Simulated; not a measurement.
# Mn4Co4Si4, a composed functional: a self-consistent calculation at fixed positions

Program: an electronic-structure code (development build), plane waves with its own PAW datasets. The cell is strained, with displaced atoms. It was generated, and needn't be a real material.

## Input

Lengths are in Å, energies in eV and positions fractional. Keys for the starting density, mixing and convergence are left out.

```yaml
crystal:
  lattice:
    - [5.91299, -0.013576, -0.112606]
    - [-0.008548, 3.852578, -0.052603]
    - [-0.131803, -0.097781, 6.953495]
  atoms:
    - { symbol: Mn, position: [0.021932, 0.257519, 0.151181] }
    - { symbol: Mn, position: [0.510092, 0.80283, 0.689198] }
    - { symbol: Mn, position: [0.496896, 0.222395, 0.327293] }
    - { symbol: Mn, position: [0.009553, 0.730453, 0.840654] }
    - { symbol: Co, position: [0.181647, 0.17734, 0.57633] }
    - { symbol: Co, position: [0.318144, 0.678932, 0.065202] }
    - { symbol: Co, position: [0.658294, 0.166782, 0.935191] }
    - { symbol: Co, position: [0.820426, 0.754023, 0.416161] }
    - { symbol: Si, position: [0.770785, 0.2073, 0.613759] }
    - { symbol: Si, position: [0.727378, 0.721705, 0.08504] }
    - { symbol: Si, position: [0.265247, 0.314634, 0.873192] }
    - { symbol: Si, position: [0.20658, 0.761141, 0.365998] }
kpoints:
  mp_grid: { grid: [3, 5, 3], shift: [0.0, 0.0, 0.5] }
magnetization:
  spin_polarized: false
scf:
  occupations: { method: fermi_dirac }
  lower_state_search: "off"
hamiltonian:
  pseudopotentials: { kind: paw }
  xc:
    exchange: { pbe: { weight: 1.0, kappa: 0.918, mu: 0.2523 } }
    correlation: lda
basis:
  ecutwfc: 420
```

## Result

- Free energy: -39049.0433 eV per cell, -3254.0869 eV per atom (its zero depends on the PAW datasets)
- Energy extrapolated to zero smearing: -39048.6616 eV per cell
- Valence electrons: 144
- k-points at the start of the run: 23
- Spin: not polarised

Electrons near each atom are the smooth valence density's integral over a sphere (radii in Å: Mn 1.40, Co 1.39, Si 1.40). The spheres may overlap, only waves up to 11 Å⁻¹ are summed, and the values aren't ionic charges.

| Atom | Electrons |
|---|---|
| Mn 1 | 14.52 |
| Mn 2 | 14.58 |
| Mn 3 | 14.37 |
| Mn 4 | 14.67 |
| Co 5 | 17.07 |
| Co 6 | 17.35 |
| Co 7 | 17.24 |
| Co 8 | 16.92 |
| Si 9 | 3.76 |
| Si 10 | 3.95 |
| Si 11 | 4.50 |
| Si 12 | 3.84 |

Long-wave Fourier components of the smooth valence density, as the integral over the cell of the density times exp(-iG·r), in electrons:

| h k l | d, Å | Re | Im |
|---|---|---|---|
| 0 0 1 | 6.948 | 5.70 | 0.67 |
| 1 0 0 | 5.910 | -1.42 | -3.23 |
| 1 0 -1 | 4.589 | -0.93 | -0.66 |
| 1 0 1 | 4.419 | 0.24 | -3.49 |
| 0 1 0 | 3.851 | 11.0 | 1.58 |
| 0 0 2 | 3.474 | 11.0 | 1.94 |
| 0 1 -1 | 3.409 | 3.26 | -7.82 |
| 0 1 1 | 3.329 | -21.5 | 8.97 |
| 1 -1 0 | 3.235 | -1.90 | 4.11 |
| 1 1 0 | 3.219 | -9.83 | 9.33 |
| 1 0 -2 | 3.046 | 34.6 | 2.04 |
| 1 1 -1 | 2.971 | 28.1 | 14.7 |
| 2 0 0 | 2.955 | 7.19 | -7.22 |
| 1 0 2 | 2.946 | -28.3 | -2.59 |

This state isn't known to be the ground state. Spin polarisation was switched off, and a magnetic state may lie much lower.
